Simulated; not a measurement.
# Cu2Sb2, r2SCAN: a self-consistent calculation at fixed positions

Program: an electronic-structure code (development build), plane waves with its own PAW datasets. The cell is a known structure type with other elements put in, at an estimated volume. It was generated, and needn't be a real material.

## Input

Lengths are in Å, energies in eV and positions fractional. Keys for the starting density, mixing and convergence are left out.

```yaml
crystal:
  lattice:
    - [5.38394123, 2.69197062, 2.69197062]
    - [2.69197062, 5.38394123, 2.69197062]
    - [2.69197062, 2.69197062, 5.38394123]
  atoms:
    - { symbol: Cu, position: [0.0, 0.0, 0.0], spin: 2.0 }
    - { symbol: Cu, position: [0.5, 0.5, 0.5], spin: 2.0 }
    - { symbol: Sb, position: [0.25, 0.25, 0.25] }
    - { symbol: Sb, position: [0.75, 0.75, 0.75] }
kpoints:
  mp_grid: { grid: [6, 6, 6], shift: [0.5, 0.5, 0.5] }
magnetization:
  spin_polarized: true
scf:
  occupations: { method: fermi_dirac, width: 0.0378 }
hamiltonian:
  pseudopotentials: { kind: paw }
  xc: r2scan
basis:
  ecutwfc: 500
```

## Result

- Free energy: -26259.9755 eV per cell, -6564.9939 eV per atom (its zero depends on the PAW datasets)
- Energy extrapolated to zero smearing: -26259.9706 eV per cell
- Valence electrons: 68
- k-points at the start of the run: 28
- Spin: collinear, with every site's spin moment under 0.01 μB

Electrons near each atom are the smooth valence density's integral over a sphere (radii in Å: Cu 1.40, Sb 1.40). The spheres may overlap, only waves up to 11 Å⁻¹ are summed, and the values aren't ionic charges.

| Atom | Electrons |
|---|---|
| Cu 1 | 18.65 |
| Cu 2 | 18.65 |
| Sb 3 | 13.19 |
| Sb 4 | 13.19 |

Long-wave Fourier components of the smooth valence density, as its integral over the cell times exp(-iG·r), in electrons:

| h k l | d, Å | Re | Im |
|---|---|---|---|
| 2 2 2 | 3.108 | 11.4 | 0.00 |
| 0 1 1 | 3.108 | 11.4 | 0.00 |
| 1 0 1 | 3.108 | 11.4 | 0.00 |
| 1 1 0 | 3.108 | 11.4 | 0.00 |
| 1 1 2 | 2.692 | 43.6 | 0.00 |
| 1 2 1 | 2.692 | 43.6 | 0.00 |
| 2 1 1 | 2.692 | 43.6 | 0.00 |
| 2 3 3 | 1.903 | 32.8 | 0.00 |
| 3 3 2 | 1.903 | 32.8 | 0.00 |
| 3 2 3 | 1.903 | 32.8 | 0.00 |
| 0 1 -1 | 1.903 | 32.8 | 0.00 |
| 1 0 -1 | 1.903 | 32.8 | 0.00 |
| 1 -1 0 | 1.903 | 32.8 | 0.00 |
| 3 4 3 | 1.623 | 9.95 | 0.00 |

This state isn't known to be the ground state.
